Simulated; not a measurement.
# V4Sb2, a composed functional: a self-consistent calculation at fixed positions

Program: an electronic-structure code (development build), plane waves with its own PAW datasets. The cell is a known structure type with other elements put in, at an estimated volume. It was generated, and needn't be a real material.

## Input

Lengths are in Å, energies in eV and positions fractional. Keys for the starting density, mixing and convergence are left out.

```yaml
crystal:
  lattice:
    - [4.02110194, 0.0, 0.0]
    - [0.0, 4.02110194, 0.0]
    - [0.0, 0.0, 6.13540403]
  atoms:
    - { symbol: V, position: [0.0, 0.0, 0.0] }
    - { symbol: V, position: [0.5, 0.5, 0.0] }
    - { symbol: V, position: [0.0, 0.5, 0.27] }
    - { symbol: V, position: [0.5, 0.0, 0.73] }
    - { symbol: Sb, position: [0.0, 0.5, 0.7] }
    - { symbol: Sb, position: [0.5, 0.0, 0.3] }
kpoints:
  mp_grid: { grid: [5, 5, 3], shift: [0.0, 0.0, 0.0] }
magnetization:
  spin_polarized: false
scf:
  occupations: { method: fermi_dirac, width: 0.0559 }
  lower_state_search: "off"
hamiltonian:
  pseudopotentials: { kind: paw }
  xc:
    exchange: { pbe: { weight: 1.0, kappa: 0.651, mu: 0.2226 } }
    correlation: { pbe: { weight: 1.0, beta: 0.089 } }
basis:
  ecutwfc: 420
```

## Result

- Free energy: -24583.6409 eV per cell, -4097.2735 eV per atom (its zero depends on the PAW datasets)
- Energy extrapolated to zero smearing: -24583.6171 eV per cell
- Valence electrons: 82
- k-points at the start of the run: 12
- Spin: not polarised

Electrons near each atom are the smooth valence density's integral over a sphere (radii in Å: V 1.40, Sb 1.40). The spheres may overlap, only waves up to 11 Å⁻¹ are summed, and the values aren't ionic charges.

| Atom | Electrons |
|---|---|
| V 1 | 12.55 |
| V 2 | 12.55 |
| V 3 | 12.36 |
| V 4 | 12.36 |
| Sb 5 | 13.41 |
| Sb 6 | 13.41 |

Long-wave Fourier components of the smooth valence density, as its integral over the cell times exp(-iG·r), in electrons:

| h k l | d, Å | Re | Im |
|---|---|---|---|
| 0 0 1 | 6.135 | 12.3 | 0.00 |
| 0 1 1 | 3.363 | 0.00 | -0.49 |
| 0 1 -1 | 3.363 | 0.00 | 0.49 |
| 1 0 1 | 3.363 | 0.00 | 0.49 |
| 1 0 -1 | 3.363 | 0.00 | -0.49 |
| 0 0 2 | 3.068 | -14.0 | 0.00 |
| 1 1 0 | 2.843 | -16.9 | 0.00 |
| 1 -1 0 | 2.843 | -16.9 | 0.00 |
| 1 1 1 | 2.580 | 21.3 | 0.00 |
| 1 1 -1 | 2.580 | 21.3 | 0.00 |
| 1 -1 1 | 2.580 | 21.3 | 0.00 |
| 1 -1 -1 | 2.580 | 21.3 | 0.00 |
| 0 1 2 | 2.439 | 0.00 | 5.31 |
| 0 1 -2 | 2.439 | 0.00 | -5.31 |

This state isn't known to be the ground state.
